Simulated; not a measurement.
# Mg4Sn4Sr4, r2SCAN: a self-consistent calculation at fixed positions

Program: an electronic-structure code (development build), plane waves with its own PAW datasets. The cell is strained, with displaced atoms. It was generated, and needn't be a real material.

## Input

Lengths are in Å, energies in eV and positions fractional. Keys for the starting density, mixing and convergence are left out.

```yaml
crystal:
  lattice:
    - [8.267797, -0.047532, -0.015041]
    - [-0.028589, 4.934628, -0.014304]
    - [-0.016089, -0.025439, 8.754003]
  atoms:
    - { symbol: Mg, position: [0.635629, 0.263658, 0.069227] }
    - { symbol: Mg, position: [0.841129, 0.779477, 0.596967] }
    - { symbol: Mg, position: [0.132852, 0.379994, 0.432884] }
    - { symbol: Mg, position: [0.367172, 0.746697, 0.946542] }
    - { symbol: Sn, position: [0.308121, 0.243603, 0.135857] }
    - { symbol: Sn, position: [0.266593, 0.760618, 0.589248] }
    - { symbol: Sn, position: [0.755056, 0.196927, 0.390677] }
    - { symbol: Sn, position: [0.74195, 0.826877, 0.89137] }
    - { symbol: Sr, position: [0.513268, 0.260865, 0.662618] }
    - { symbol: Sr, position: [0.999192, 0.711204, 0.215794] }
    - { symbol: Sr, position: [0.001697, 0.256249, 0.823467] }
    - { symbol: Sr, position: [0.487016, 0.729331, 0.315994] }
kpoints:
  mp_grid: { grid: [2, 4, 2], shift: [0.0, 0.0, 0.0] }
magnetization:
  spin_polarized: false
scf:
  occupations: { method: fermi_dirac }
  lower_state_search: "off"
hamiltonian:
  pseudopotentials: { kind: paw }
  xc: r2scan
basis:
  ecutwfc: 500
```

## Result

- Free energy: -46085.8384 eV per cell, -3840.4865 eV per atom (its zero depends on the PAW datasets)
- Energy extrapolated to zero smearing: -46085.8233 eV per cell
- Valence electrons: 136
- k-points at the start of the run: 12
- Spin: not polarised

Electrons near each atom are the smooth valence density's integral over a sphere (radii in Å: Mg 1.40, Sn 1.40, Sr 1.40). The spheres may overlap, only waves up to 11 Å⁻¹ are summed, and the values aren't ionic charges.

| Atom | Electrons |
|---|---|
| Mg 1 | 8.89 |
| Mg 2 | 8.88 |
| Mg 3 | 8.98 |
| Mg 4 | 8.78 |
| Sn 5 | 12.38 |
| Sn 6 | 12.42 |
| Sn 7 | 12.38 |
| Sn 8 | 12.41 |
| Sr 9 | 8.06 |
| Sr 10 | 8.03 |
| Sr 11 | 8.01 |
| Sr 12 | 8.11 |

Long-wave Fourier components of the smooth valence density, as the integral over the cell of the density times exp(-iG·r), in electrons:

| h k l | d, Å | Re | Im |
|---|---|---|---|
| 0 0 1 | 8.754 | -3.74 | -3.56 |
| 1 0 0 | 8.267 | -7.30 | 1.89 |
| 1 0 -1 | 6.022 | -5.41 | -0.20 |
| 1 0 1 | 5.999 | -15.6 | 5.06 |
| 0 1 0 | 4.934 | 1.30 | 1.65 |
| 0 0 2 | 4.377 | 10.2 | -0.49 |
| 0 1 -1 | 4.309 | 20.1 | -8.98 |
| 0 1 1 | 4.288 | -11.3 | 3.37 |
| 1 -1 0 | 4.259 | -6.94 | 10.4 |
| 1 1 0 | 4.216 | 0.06 | 14.7 |
| 2 0 0 | 4.134 | -19.7 | 7.98 |
| 1 0 -2 | 3.874 | 13.5 | -9.40 |
| 1 0 2 | 3.862 | -23.0 | 6.82 |
| 1 -1 1 | 3.834 | 7.76 | 0.11 |

This state isn't known to be the ground state.
